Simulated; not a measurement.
# Cs2S4Ag6, PBE: a self-consistent calculation at fixed positions

Program: an electronic-structure code (development build), plane waves with its own PAW datasets. The cell is a crystal's, with a point defect. It was generated, and needn't be a real material. It carries a charge of -1 e.

## Input

Lengths are in Å, energies in eV and positions fractional. Keys for the starting density, mixing and convergence are left out.

```yaml
crystal:
  lattice:
    - [0.046306, 4.31555, -0.111486]
    - [8.135445, -2.071187, 0.103413]
    - [3.490893, 0.250644, -8.27147]
  atoms:
    - { symbol: Cs, position: [0.128497, 0.274938, 0.964604] }
    - { symbol: Cs, position: [0.861935, 0.72513, 0.058031] }
    - { symbol: S, position: [0.181329, 0.396889, 0.306546] }
    - { symbol: Ag, position: [0.818311, 0.612696, 0.679978] }
    - { symbol: Ag, position: [0.625077, 0.198336, 0.353211] }
    - { symbol: S, position: [0.42233, 0.809985, 0.644679] }
    - { symbol: Ag, position: [0.669035, 0.370469, 0.57342] }
    - { symbol: Ag, position: [0.301056, 0.618971, 0.422147] }
    - { symbol: Ag, position: [0.045371, 0.103442, 0.605708] }
    - { symbol: Ag, position: [0.929911, 0.885934, 0.405461] }
    - { symbol: S, position: [0.531015, 0.054478, 0.761477] }
    - { symbol: S, position: [0.471343, 0.960739, 0.224209] }
kpoints:
  mp_grid: { grid: [4, 3, 2], shift: [0.0, 0.5, 0.5] }
magnetization:
  spin_polarized: true
scf:
  occupations: { method: fermi_dirac }
hamiltonian:
  pseudopotentials: { kind: paw }
  xc: pbe
total_charge: -1
basis:
  ecutwfc: 420
```

## Result

- Free energy: -60485.4829 eV per cell, -5040.4569 eV per atom (its zero depends on the PAW datasets)
- Energy extrapolated to zero smearing: -60485.4468 eV per cell
- Valence electrons: 157
- k-points at the start of the run: 12
- Spin: collinear, with every site's spin moment under 0.01 μB

Electrons near each atom are the smooth valence density's integral over a sphere (radii in Å: Cs 1.40, S 1.32, Ag 1.40). The spheres may overlap, only waves up to 11 Å⁻¹ are summed, and the values aren't ionic charges.

| Atom | Electrons |
|---|---|
| Cs 1 | 6.72 |
| Cs 2 | 6.72 |
| S 3 | 5.34 |
| Ag 4 | 18.17 |
| Ag 5 | 18.06 |
| S 6 | 5.21 |
| Ag 7 | 18.17 |
| Ag 8 | 18.09 |
| Ag 9 | 18.09 |
| Ag 10 | 18.07 |
| S 11 | 5.36 |
| S 12 | 5.32 |

Long-wave Fourier components of the smooth valence density, as the integral over the cell of the density times exp(-iG·r), in electrons:

| h k l | d, Å | Re | Im |
|---|---|---|---|
| 0 0 1 | 8.283 | -68.7 | 0.72 |
| 0 1 0 | 7.535 | 0.12 | -3.93 |
| 0 1 1 | 7.087 | 2.94 | -6.42 |
| 0 1 -1 | 4.742 | 1.41 | 11.4 |
| 0 1 2 | 4.412 | -8.97 | 6.48 |
| 1 -1 0 | 4.145 | 4.51 | -14.4 |
| 1 0 0 | 4.144 | 8.48 | 20.3 |
| 0 0 2 | 4.142 | 9.24 | -0.43 |
| 0 2 1 | 4.066 | 9.20 | 16.9 |
| 1 0 1 | 3.960 | -13.0 | -1.34 |
| 1 -1 -1 | 3.792 | -16.0 | -4.61 |
| 0 2 0 | 3.768 | -6.93 | -17.3 |
| 1 -1 1 | 3.627 | 13.1 | 19.3 |
| 0 2 2 | 3.543 | -14.5 | 1.84 |

This state isn't known to be the ground state.
